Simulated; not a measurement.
# Ba6N4Si4, BLYP: a self-consistent calculation at fixed positions

Program: an electronic-structure code (development build), plane waves with its own PAW datasets. The cell is a known structure type with other elements put in, then strained and with its atoms displaced. It was generated, and needn't be a real material.

## Input

Lengths are in Å, energies in eV and positions fractional. Keys for the starting density, mixing and convergence are left out.

```yaml
crystal:
  lattice:
    - [9.728128, 0.00694, 0.062831]
    - [0.002919, 4.100375, -0.014863]
    - [-4.034411, -0.037041, 9.425863]
  atoms:
    - { symbol: Ba, position: [0.043944, 0.213029, 0.197434] }
    - { symbol: Ba, position: [0.969505, 0.783121, 0.815316] }
    - { symbol: "N", position: [0.07184, 0.256694, 0.67183] }
    - { symbol: "N", position: [0.934452, 0.768744, 0.318081] }
    - { symbol: "N", position: [0.184842, 0.229801, 0.9886] }
    - { symbol: "N", position: [0.815183, 0.796547, 0.994786] }
    - { symbol: Si, position: [0.248533, 0.225917, 0.835381] }
    - { symbol: Si, position: [0.770253, 0.783753, 0.17725] }
    - { symbol: Si, position: [0.416349, 0.206614, 0.44994] }
    - { symbol: Si, position: [0.583139, 0.747658, 0.566538] }
    - { symbol: Ba, position: [0.627934, 0.191128, 0.837604] }
    - { symbol: Ba, position: [0.395963, 0.764477, 0.15072] }
    - { symbol: Ba, position: [0.793671, 0.228775, 0.443024] }
    - { symbol: Ba, position: [0.181319, 0.697394, 0.543992] }
kpoints:
  mp_grid: { grid: [2, 5, 2], shift: [0.5, 0.5, 0.0] }
magnetization:
  spin_polarized: false
scf:
  occupations: { method: fermi_dirac, width: 0.081 }
  lower_state_search: "off"
hamiltonian:
  pseudopotentials: { kind: paw }
  xc: blyp
basis:
  ecutwfc: 420
```

## Result

- Free energy: -39917.4842 eV per cell, -2851.2489 eV per atom (its zero depends on the PAW datasets)
- Energy extrapolated to zero smearing: -39917.4300 eV per cell
- Valence electrons: 96
- k-points at the start of the run: 10
- Spin: not polarised

Electrons near each atom are the smooth valence density's integral over a sphere (radii in Å: Ba 1.40, N 1.02, Si 1.40). The spheres may overlap, only waves up to 11 Å⁻¹ are summed, and the values aren't ionic charges.

| Atom | Electrons |
|---|---|
| Ba 1 | 7.42 |
| Ba 2 | 7.41 |
| N 3 | 4.77 |
| N 4 | 4.94 |
| N 5 | 4.72 |
| N 6 | 4.67 |
| Si 7 | 3.68 |
| Si 8 | 3.95 |
| Si 9 | 3.15 |
| Si 10 | 3.18 |
| Ba 11 | 7.42 |
| Ba 12 | 7.36 |
| Ba 13 | 7.40 |
| Ba 14 | 7.43 |

Long-wave Fourier components of the smooth valence density, as its integral over the cell times exp(-iG·r), in electrons:

| h k l | d, Å | Re | Im |
|---|---|---|---|
| 0 0 1 | 9.451 | 1.53 | 0.07 |
| 1 0 0 | 8.968 | 17.0 | 0.52 |
| 1 0 -1 | 8.309 | -1.31 | 0.03 |
| 1 0 1 | 5.524 | 0.34 | -0.10 |
| 1 0 -2 | 5.069 | 6.96 | -2.86 |
| 2 0 -1 | 4.843 | -15.6 | 3.08 |
| 0 0 2 | 4.726 | 0.84 | 1.62 |
| 2 0 0 | 4.484 | 0.61 | -2.24 |
| 2 0 -2 | 4.155 | -14.9 | 2.92 |
| 0 1 0 | 4.100 | 7.16 | -0.01 |
| 0 1 -1 | 3.772 | -0.75 | 1.34 |
| 0 1 1 | 3.752 | 9.29 | 0.36 |
| 1 -1 0 | 3.731 | 4.15 | 3.38 |
| 1 1 0 | 3.727 | -2.92 | 3.80 |

This state isn't known to be the ground state.
